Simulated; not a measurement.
# Y6H12, r2SCAN: a self-consistent calculation at fixed positions

Program: an electronic-structure code (development build), plane waves with its own PAW datasets. The cell is a slab in vacuum. It was generated, and needn't be a real material.

## Input

Lengths are in Å, energies in eV and positions fractional. Keys for the starting density, mixing and convergence are left out.

```yaml
crystal:
  lattice:
    - [3.731571, 0.0, 0.0]
    - [-0.012321, 3.726574, 0.0]
    - [0.0, 0.0, 31.72429598]
  atoms:
    - { symbol: "Y", position: [0.39181, 0.624398, 0.31333622] }
    - { symbol: "Y", position: [0.859462, 0.135857, 0.39234657] }
    - { symbol: "Y", position: [0.388662, 0.658044, 0.48255749] }
    - { symbol: "Y", position: [0.914254, 0.089113, 0.56189203] }
    - { symbol: "Y", position: [0.39499, 0.618204, 0.65020147] }
    - { symbol: "Y", position: [0.869243, 0.145843, 0.73206655] }
    - { symbol: H, position: [0.399401, 0.161177, 0.2689161] }
    - { symbol: H, position: [0.870343, 0.64116, 0.35855422] }
    - { symbol: H, position: [0.363082, 0.095562, 0.43822303] }
    - { symbol: H, position: [0.871546, 0.63957, 0.52375585] }
    - { symbol: H, position: [0.365321, 0.119508, 0.60761648] }
    - { symbol: H, position: [0.872944, 0.626625, 0.69448637] }
    - { symbol: H, position: [0.887208, 0.602467, 0.26793345] }
    - { symbol: H, position: [0.412284, 0.142853, 0.35868692] }
    - { symbol: H, position: [0.880398, 0.621534, 0.43991202] }
    - { symbol: H, position: [0.390362, 0.096406, 0.52015531] }
    - { symbol: H, position: [0.868775, 0.600024, 0.6042259] }
    - { symbol: H, position: [0.392313, 0.158229, 0.68914057] }
kpoints:
  mp_grid: { grid: [5, 5, 1], shift: [0.0, 0.5, 0.0] }
magnetization:
  spin_polarized: false
scf:
  occupations: { method: fermi_dirac }
  lower_state_search: "off"
hamiltonian:
  pseudopotentials: { kind: paw }
  xc: r2scan
efield:
  axis: 3
  dipole_correction: true
basis:
  ecutwfc: 500
```

## Result

- Free energy: -23359.1039 eV per cell, -1297.7280 eV per atom (its zero depends on the PAW datasets)
- Energy extrapolated to zero smearing: -23359.0150 eV per cell
- Valence electrons: 78
- k-points at the start of the run: 13
- Spin: not polarised

Electrons near each atom are the smooth valence density's integral over a sphere (radii in Å: Y 1.40, H 0.66). The spheres may overlap, only waves up to 11 Å⁻¹ are summed, and the values aren't ionic charges.

| Atom | Electrons |
|---|---|
| Y 1 | 8.75 |
| Y 2 | 8.88 |
| Y 3 | 8.86 |
| Y 4 | 8.84 |
| Y 5 | 8.81 |
| Y 6 | 8.74 |
| H 7 | 0.60 |
| H 8 | 0.72 |
| H 9 | 0.68 |
| H 10 | 0.71 |
| H 11 | 0.68 |
| H 12 | 0.69 |
| H 13 | 0.59 |
| H 14 | 0.73 |
| H 15 | 0.67 |
| H 16 | 0.72 |
| H 17 | 0.68 |
| H 18 | 0.70 |

Long-wave Fourier components of the smooth valence density, as the integral over the cell of the density times exp(-iG·r), in electrons:

| h k l | d, Å | Re | Im |
|---|---|---|---|
| 0 0 1 | 31.724 | -48.8 | 4.81 |
| 0 0 2 | 15.862 | -0.88 | 0.23 |
| 0 0 3 | 10.575 | 15.7 | -4.85 |
| 0 0 4 | 7.931 | 1.10 | -0.75 |
| 0 0 5 | 6.345 | -9.99 | 6.64 |
| 0 0 6 | 5.287 | 1.51 | -2.63 |
| 0 0 7 | 4.532 | 3.48 | -2.71 |
| 0 0 8 | 3.966 | 1.97 | -0.84 |
| 1 0 0 | 3.732 | -1.44 | 1.03 |
| 0 1 0 | 3.727 | 0.52 | 0.95 |
| 1 0 1 | 3.706 | -2.36 | 5.21 |
| 1 0 -1 | 3.706 | 4.70 | -4.44 |
| 0 1 1 | 3.701 | 3.41 | 1.65 |
| 0 1 -1 | 3.701 | -5.21 | -6.24 |

This state isn't known to be the ground state.
